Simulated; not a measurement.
# Lu6Sb2Fe, HSE06: a self-consistent calculation at fixed positions

Program: an electronic-structure code (development build), plane waves with its own PAW datasets. The cell is strained, with displaced atoms. It was generated, and needn't be a real material.

## Input

Lengths are in Å, energies in eV and positions fractional. Keys for the starting density, mixing and convergence are left out.

```yaml
crystal:
  lattice:
    - [7.952395, 0.000532, -0.00026]
    - [-3.975736, 6.885167, -0.000174]
    - [-0.000134, -0.000181, 4.095391]
  atoms:
    - { symbol: Lu, position: [0.590472, 0.013021, 0.501346] }
    - { symbol: Lu, position: [0.385609, 0.385032, 0.504775] }
    - { symbol: Lu, position: [0.989432, 0.607862, 0.545353] }
    - { symbol: Sb, position: [0.31755, 0.676535, 0.986484] }
    - { symbol: Sb, position: [0.676492, 0.35209, 0.994687] }
    - { symbol: Lu, position: [0.254204, 0.98763, 0.97406] }
    - { symbol: Lu, position: [0.764, 0.766217, 0.051778] }
    - { symbol: Lu, position: [0.994745, 0.196366, 0.967751] }
    - { symbol: Fe, position: [0.000934, 0.987037, 0.522616] }
kpoints:
  mp_grid: { grid: [2, 2, 3], shift: [0, 0, 0] }
magnetization:
  spin_polarized: false
scf:
  occupations: { method: methfessel_paxton, width: 0.0736 }
hamiltonian:
  pseudopotentials: { kind: paw }
  xc: hse06
basis:
  ecutwfc: 420
```

## Result

The hybrid ran on the mesh above. Its free energy and density were then corrected to a 3×3×5 mesh, by adding the change that a PBE run showed between the two meshes.

- Free energy: -105852.3947 eV per cell, -11761.3772 eV per atom (its zero depends on the PAW datasets)
- Valence electrons: 196
- k-points at the start of the run: 8
- Spin: not polarised

Electrons near each atom are the smooth valence density's integral over a sphere (radii in Å: Lu 1.40, Sb 1.40, Fe 1.40). The spheres may overlap, only waves up to 11 Å⁻¹ are summed, and the values aren't ionic charges.

| Atom | Electrons |
|---|---|
| Lu 1 | 22.78 |
| Lu 2 | 22.74 |
| Lu 3 | 22.84 |
| Sb 4 | 13.33 |
| Sb 5 | 13.34 |
| Lu 6 | 23.00 |
| Lu 7 | 22.95 |
| Lu 8 | 22.99 |
| Fe 9 | 15.84 |

Long-wave Fourier components of the smooth valence density, as its integral over the cell times exp(-iG·r), in electrons:

| h k l | d, Å | Re | Im |
|---|---|---|---|
| 1 0 0 | 6.887 | 14.3 | -0.86 |
| 1 -1 0 | 6.886 | 13.7 | -8.39 |
| 0 1 0 | 6.885 | 21.7 | 2.79 |
| 0 0 1 | 4.095 | 7.99 | 10.6 |
| 2 -1 0 | 3.976 | 3.04 | -1.47 |
| 1 1 0 | 3.976 | -5.67 | 7.78 |
| 1 -2 0 | 3.975 | -12.6 | 15.2 |
| 1 0 -1 | 3.520 | 0.91 | -8.37 |
| 0 1 -1 | 3.520 | 7.06 | 3.80 |
| 1 -1 -1 | 3.520 | 6.21 | 10.2 |
| 1 -1 1 | 3.520 | 11.8 | -4.79 |
| 1 0 1 | 3.520 | 19.4 | 9.92 |
| 0 1 1 | 3.520 | 18.4 | 4.84 |
| 2 0 0 | 3.443 | 10.0 | 8.86 |

This state isn't known to be the ground state.
